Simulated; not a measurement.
# S, PBE: a self-consistent calculation at fixed positions

Program: an electronic-structure code (development build), plane waves with its own PAW datasets. The system is an isolated atom, molecule or cluster in a periodic box.

## Input

Lengths are in Å, energies in eV and positions fractional. Keys for the starting density, mixing and convergence are left out.

```yaml
crystal:
  lattice:
    - [10.331198, 0.0, 0.0]
    - [0.0, 9.996033, 0.0]
    - [0.0, 0.0, 10.693668]
  atoms:
    - { symbol: S, position: [0.5, 0.5, 0.5], spin: 2.0 }
kpoints:
  mp_grid: { grid: [1, 1, 1], shift: [0.0, 0.0, 0.0] }
magnetization:
  spin_polarized: true
scf:
  occupations: { method: fermi_dirac }
hamiltonian:
  pseudopotentials: { kind: paw }
  xc: pbe
basis:
  ecutwfc: 420
```

## Result

- Free energy: -899.0266 eV per cell, -899.0266 eV per atom (its zero depends on the PAW datasets)
- Energy extrapolated to zero smearing: -898.9761 eV per cell
- Valence electrons: 6
- k-points at the start of the run: 1 (the crystal's symmetry wasn't imposed)
- Spin: collinear
- Total spin moment of the cell: about 2.0 μB

Electrons near each atom are the smooth valence density's integral over a sphere (radii in Å: S 1.32). The spheres may overlap, only waves up to 11 Å⁻¹ are summed, and the values aren't ionic charges. The spin moments are the program's own, from other spheres that don't overlap.

| Atom | Electrons | Spin moment, μB |
|---|---|---|
| S 1 | 4.71 | 2.00 |

Long-wave Fourier components of the smooth valence density, as its integral over the cell times exp(-iG·r), in electrons:

| h k l | d, Å | Re | Im |
|---|---|---|---|
| 0 0 1 | 10.694 | -5.59 | 0.00 |
| 1 0 0 | 10.331 | -5.55 | 0.00 |
| 0 1 0 | 9.996 | -5.52 | 0.00 |
| 1 0 1 | 7.430 | 5.13 | 0.00 |
| 1 0 -1 | 7.430 | 5.21 | 0.00 |
| 0 1 1 | 7.302 | 5.18 | 0.00 |
| 0 1 -1 | 7.302 | 5.11 | 0.00 |
| 1 1 0 | 7.184 | 5.16 | 0.00 |
| 1 -1 0 | 7.184 | 5.06 | 0.00 |
| 1 1 1 | 5.963 | -4.81 | 0.00 |
| 1 1 -1 | 5.963 | -4.81 | 0.00 |
| 1 -1 1 | 5.963 | -4.64 | 0.00 |
| 1 -1 -1 | 5.963 | -4.79 | 0.00 |
| 0 0 2 | 5.347 | 4.53 | 0.00 |

This state isn't known to be the ground state.
